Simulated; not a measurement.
# Te6Rb2Hf2Au2, PBE: a self-consistent calculation at fixed positions

Program: an electronic-structure code (development build), plane waves with its own PAW datasets. The cell is a known structure type with other elements put in, then strained and with its atoms displaced. It was generated, and needn't be a real material.

## Input

Lengths are in Å, energies in eV and positions fractional. Keys for the starting density, mixing and convergence are left out.

```yaml
crystal:
  lattice:
    - [8.658932, -0.070463, -0.05345]
    - [-0.033024, 4.039445, 0.028968]
    - [-3.890923, 0.100664, 9.647315]
  atoms:
    - { symbol: Te, position: [0.114146, 0.783698, 0.870041] }
    - { symbol: Te, position: [0.892923, 0.301835, 0.111077] }
    - { symbol: Rb, position: [0.751166, 0.272815, 0.714097] }
    - { symbol: Rb, position: [0.267836, 0.773324, 0.274242] }
    - { symbol: Te, position: [0.453563, 0.188922, 0.119674] }
    - { symbol: Te, position: [0.550848, 0.725574, 0.883454] }
    - { symbol: Hf, position: [0.693894, 0.722994, 0.147469] }
    - { symbol: Hf, position: [0.300687, 0.207313, 0.831476] }
    - { symbol: Te, position: [0.726267, 0.727974, 0.441507] }
    - { symbol: Te, position: [0.291927, 0.212015, 0.55574] }
    - { symbol: Au, position: [0.08121, 0.716565, 0.589313] }
    - { symbol: Au, position: [0.903655, 0.279049, 0.394598] }
kpoints:
  mp_grid: { grid: [3, 5, 2], shift: [0.0, 0.0, 0.0] }
magnetization:
  spin_polarized: false
scf:
  occupations: { method: fermi_dirac, width: 0.0218 }
  lower_state_search: "off"
hamiltonian:
  pseudopotentials: { kind: paw }
  xc: pbe
basis:
  ecutwfc: 420
```

## Result

- Free energy: -106161.5727 eV per cell, -8846.7977 eV per atom (its zero depends on the PAW datasets)
- Energy extrapolated to zero smearing: -106161.5716 eV per cell
- Valence electrons: 204
- k-points at the start of the run: 16
- Spin: not polarised

Electrons near each atom are the smooth valence density's integral over a sphere (radii in Å: Te 1.40, Rb 1.40, Hf 1.40, Au 1.40). The spheres may overlap, only waves up to 11 Å⁻¹ are summed, and the values aren't ionic charges.

| Atom | Electrons |
|---|---|
| Te 1 | 14.37 |
| Te 2 | 14.29 |
| Rb 3 | 7.50 |
| Rb 4 | 7.51 |
| Te 5 | 14.38 |
| Te 6 | 14.43 |
| Hf 7 | 24.17 |
| Hf 8 | 24.16 |
| Te 9 | 14.25 |
| Te 10 | 14.18 |
| Au 11 | 17.89 |
| Au 12 | 17.93 |

Long-wave Fourier components of the smooth valence density, as its integral over the cell times exp(-iG·r), in electrons:

| h k l | d, Å | Re | Im |
|---|---|---|---|
| 0 0 1 | 9.622 | 10.3 | 1.02 |
| 1 0 0 | 8.010 | 1.63 | 1.41 |
| 1 0 -1 | 7.777 | -82.2 | 1.02 |
| 1 0 1 | 5.253 | 18.1 | 2.22 |
| 1 0 -2 | 5.058 | -8.30 | 4.19 |
| 0 0 2 | 4.811 | 4.18 | -1.68 |
| 2 0 -1 | 4.326 | -4.97 | -3.14 |
| 0 1 0 | 4.039 | -1.19 | 1.63 |
| 2 0 0 | 4.005 | -28.1 | 3.15 |
| 2 0 -2 | 3.888 | 18.4 | 0.92 |
| 0 1 1 | 3.743 | 9.91 | 9.12 |
| 0 1 -1 | 3.705 | -0.59 | -5.32 |
| 1 -1 0 | 3.620 | 16.4 | -18.7 |
| 1 -1 -1 | 3.615 | -12.9 | -5.36 |

This state isn't known to be the ground state.
